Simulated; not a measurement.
# Tl2Ba3Cl2Bi5, r2SCAN: a self-consistent calculation at fixed positions

Program: an electronic-structure code (development build), plane waves with its own PAW datasets. The cell is a known structure type with other elements put in, then strained and with its atoms displaced. It was generated, and needn't be a real material.

## Input

Lengths are in Å, energies in eV and positions fractional. Keys for the starting density, mixing and convergence are left out.

```yaml
crystal:
  lattice:
    - [0.001714, 4.929475, 0.000366]
    - [4.9147, 0.001714, -0.006856]
    - [2.478199, 2.464526, -14.484113]
  atoms:
    - { symbol: Tl, position: [0.568607, 0.587, 0.829222] }
    - { symbol: Tl, position: [0.403156, 0.415355, 0.174408] }
    - { symbol: Ba, position: [0.993041, 0.97276, 0.992636] }
    - { symbol: Ba, position: [0.152773, 0.170398, 0.657139] }
    - { symbol: Ba, position: [0.813704, 0.836188, 0.330826] }
    - { symbol: Cl, position: [0.717509, 0.720182, 0.570261] }
    - { symbol: Cl, position: [0.276931, 0.330512, 0.419763] }
    - { symbol: Bi, position: [0.514516, 0.519227, 0.002011] }
    - { symbol: Bi, position: [0.589572, 0.070305, 0.812383] }
    - { symbol: Bi, position: [0.076109, 0.580685, 0.810914] }
    - { symbol: Bi, position: [0.442008, 0.916354, 0.176855] }
    - { symbol: Bi, position: [0.93334, 0.39745, 0.185749] }
kpoints:
  mp_grid: { grid: [4, 4, 2], shift: [0.5, 0.5, 0.0] }
magnetization:
  spin_polarized: false
scf:
  occupations: { method: gaussian, width: 0.248 }
  lower_state_search: "off"
hamiltonian:
  pseudopotentials: { kind: paw }
  xc: r2scan
basis:
  ecutwfc: 500
```

## Result

- Free energy: -105026.2730 eV per cell, -8752.1894 eV per atom (its zero depends on the PAW datasets)
- Energy extrapolated to zero smearing: -105026.2025 eV per cell
- Valence electrons: 145
- k-points at the start of the run: 16
- Spin: not polarised

Electrons near each atom are the smooth valence density's integral over a sphere (radii in Å: Tl 1.40, Ba 1.40, Cl 1.28, Bi 1.40). The spheres may overlap, only waves up to 11 Å⁻¹ are summed, and the values aren't ionic charges.

| Atom | Electrons |
|---|---|
| Tl 1 | 12.23 |
| Tl 2 | 12.29 |
| Ba 3 | 7.45 |
| Ba 4 | 7.37 |
| Ba 5 | 7.40 |
| Cl 6 | 6.18 |
| Cl 7 | 6.18 |
| Bi 8 | 13.30 |
| Bi 9 | 13.38 |
| Bi 10 | 13.34 |
| Bi 11 | 13.36 |
| Bi 12 | 13.42 |

Long-wave Fourier components of the smooth valence density, as its integral over the cell times exp(-iG·r), in electrons:

| h k l | d, Å | Re | Im |
|---|---|---|---|
| 0 0 1 | 14.481 | 36.9 | -0.10 |
| 0 0 2 | 7.240 | -27.6 | -0.95 |
| 1 0 0 | 4.860 | -17.9 | 1.87 |
| 1 0 1 | 4.859 | -19.4 | 2.04 |
| 0 1 1 | 4.848 | -18.2 | 3.36 |
| 0 1 0 | 4.843 | -18.5 | 2.59 |
| 0 0 3 | 4.827 | -34.3 | -0.55 |
| 1 0 -1 | 4.391 | -9.81 | -0.01 |
| 1 0 2 | 4.390 | -9.31 | 0.54 |
| 0 1 2 | 4.385 | -10.1 | 1.70 |
| 0 1 -1 | 4.375 | -5.25 | 1.32 |
| 1 0 -2 | 3.754 | 6.23 | 0.54 |
| 1 0 3 | 3.754 | 6.41 | 3.11 |
| 0 1 3 | 3.753 | 7.34 | 2.59 |

This state isn't known to be the ground state.
